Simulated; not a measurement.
# Ru2PrGe2, r2SCAN: a self-consistent calculation at fixed positions

Program: an electronic-structure code (development build), plane waves with its own PAW datasets. The cell is strained, with displaced atoms. It was generated, and needn't be a real material.

## Input

Lengths are in Å, energies in eV and positions fractional. Keys for the starting density, mixing and convergence are left out.

```yaml
crystal:
  lattice:
    - [0.129092, 4.108497, 0.105282]
    - [4.065797, 0.129092, -0.057689]
    - [2.165256, 1.99504, -5.151246]
  atoms:
    - { symbol: Ru, position: [0.797272, 0.263582, 0.511187] }
    - { symbol: Ru, position: [0.268189, 0.728669, 0.522007] }
    - { symbol: Pr, position: [0.065722, 0.064772, 0.043282] }
    - { symbol: Ge, position: [0.338572, 0.414519, 0.230388] }
    - { symbol: Ge, position: [0.624616, 0.612262, 0.768252] }
kpoints:
  mp_grid: { grid: [5, 5, 4], shift: [0.0, 0.5, 0.5] }
magnetization:
  spin_polarized: false
scf:
  occupations: { method: fermi_dirac }
  lower_state_search: standard
hamiltonian:
  pseudopotentials: { kind: paw }
  xc: r2scan
basis:
  ecutwfc: 500
```

## Result

- Free energy: -27336.0046 eV per cell, -5467.2009 eV per atom (its zero depends on the PAW datasets)
- Energy extrapolated to zero smearing: -27335.8438 eV per cell
- Valence electrons: 73
- k-points at the start of the run: 50
- Spin: not polarised

Electrons near each atom are the smooth valence density's integral over a sphere (radii in Å: Ru 1.40, Pr 1.40, Ge 1.40). The spheres may overlap, only waves up to 11 Å⁻¹ are summed, and the values aren't ionic charges.

| Atom | Electrons |
|---|---|
| Ru 1 | 15.41 |
| Ru 2 | 15.40 |
| Pr 3 | 10.59 |
| Ge 4 | 13.72 |
| Ge 5 | 13.66 |

Long-wave Fourier components of the smooth valence density, as its integral over the cell times exp(-iG·r), in electrons:

| h k l | d, Å | Re | Im |
|---|---|---|---|
| 0 0 1 | 5.168 | -14.7 | 0.25 |
| 1 0 0 | 3.878 | -4.56 | -5.13 |
| 0 1 1 | 3.816 | -7.16 | -3.68 |
| 1 0 1 | 3.745 | -14.0 | -6.49 |
| 0 1 0 | 3.740 | -13.4 | -1.53 |
| 1 1 1 | 2.981 | 3.50 | 1.19 |
| 1 -1 0 | 2.796 | 4.89 | 7.70 |
| 1 0 -1 | 2.706 | 15.2 | 0.95 |
| 0 1 2 | 2.666 | 13.7 | -4.51 |
| 1 1 0 | 2.599 | 19.9 | -6.17 |
| 0 1 -1 | 2.589 | 15.2 | -1.06 |
| 0 0 2 | 2.584 | 2.46 | -5.80 |
| 1 0 2 | 2.574 | 10.1 | -2.74 |
| 1 1 2 | 2.565 | 19.2 | -10.2 |

This state isn't known to be the ground state.
